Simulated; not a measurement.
# Sn2S2Ni3, PBE: a self-consistent calculation at fixed positions

Program: an electronic-structure code (development build), plane waves with its own PAW datasets. The cell is strained, with displaced atoms. It was generated, and needn't be a real material.

## Input

Lengths are in Å, energies in eV and positions fractional. Keys for the starting density, mixing and convergence are left out.

```yaml
crystal:
  lattice:
    - [5.297721, 0.031893, -0.070276]
    - [2.622034, 4.665903, -0.052969]
    - [2.545499, 1.526722, 4.346311]
  atoms:
    - { symbol: Sn, position: [0.515744, 0.497958, 0.498919] }
    - { symbol: S, position: [0.210749, 0.262268, 0.222343] }
    - { symbol: S, position: [0.808177, 0.711018, 0.824836] }
    - { symbol: Sn, position: [0.968612, 0.009581, 0.027872] }
    - { symbol: Ni, position: [0.974462, 0.483533, 0.524309] }
    - { symbol: Ni, position: [0.460016, 0.987466, 0.551306] }
    - { symbol: Ni, position: [0.471619, 0.540362, 0.023003] }
kpoints:
  mp_grid: { grid: [4, 4, 4], shift: [0.0, 0.0, 0.0] }
magnetization:
  spin_polarized: false
scf:
  occupations: { method: fermi_dirac }
  lower_state_search: "off"
hamiltonian:
  pseudopotentials: { kind: paw }
  xc: pbe
basis:
  ecutwfc: 420
```

## Result

- Free energy: -31373.1495 eV per cell, -4481.8785 eV per atom (its zero depends on the PAW datasets)
- Energy extrapolated to zero smearing: -31373.0887 eV per cell
- Valence electrons: 94
- k-points at the start of the run: 36
- Spin: not polarised

Electrons near each atom are the smooth valence density's integral over a sphere (radii in Å: Sn 1.40, S 1.32, Ni 1.38). The spheres may overlap, only waves up to 11 Å⁻¹ are summed, and the values aren't ionic charges.

| Atom | Electrons |
|---|---|
| Sn 1 | 12.29 |
| S 2 | 5.86 |
| S 3 | 5.81 |
| Sn 4 | 12.28 |
| Ni 5 | 18.55 |
| Ni 6 | 18.00 |
| Ni 7 | 18.48 |

Long-wave Fourier components of the smooth valence density, as its integral over the cell times exp(-iG·r), in electrons:

| h k l | d, Å | Re | Im |
|---|---|---|---|
| 0 1 0 | 4.402 | -16.4 | 2.67 |
| 0 0 1 | 4.386 | -12.4 | 2.81 |
| 1 0 0 | 4.377 | -12.8 | -1.24 |
| 1 1 1 | 4.295 | 42.6 | -0.66 |
| 1 1 0 | 3.837 | -1.55 | -9.65 |
| 0 1 1 | 3.775 | -1.35 | 7.09 |
| 1 0 1 | 3.729 | -1.39 | -1.19 |
| 1 0 -1 | 2.707 | 4.74 | 1.15 |
| 0 1 -1 | 2.701 | 6.12 | 1.39 |
| 1 -1 0 | 2.675 | 4.18 | 2.92 |
| 1 2 1 | 2.675 | 7.31 | 2.87 |
| 2 1 1 | 2.647 | 4.33 | 0.04 |
| 1 1 2 | 2.631 | 3.98 | -2.94 |
| 1 1 -1 | 2.321 | 30.9 | 15.1 |

This state isn't known to be the ground state.
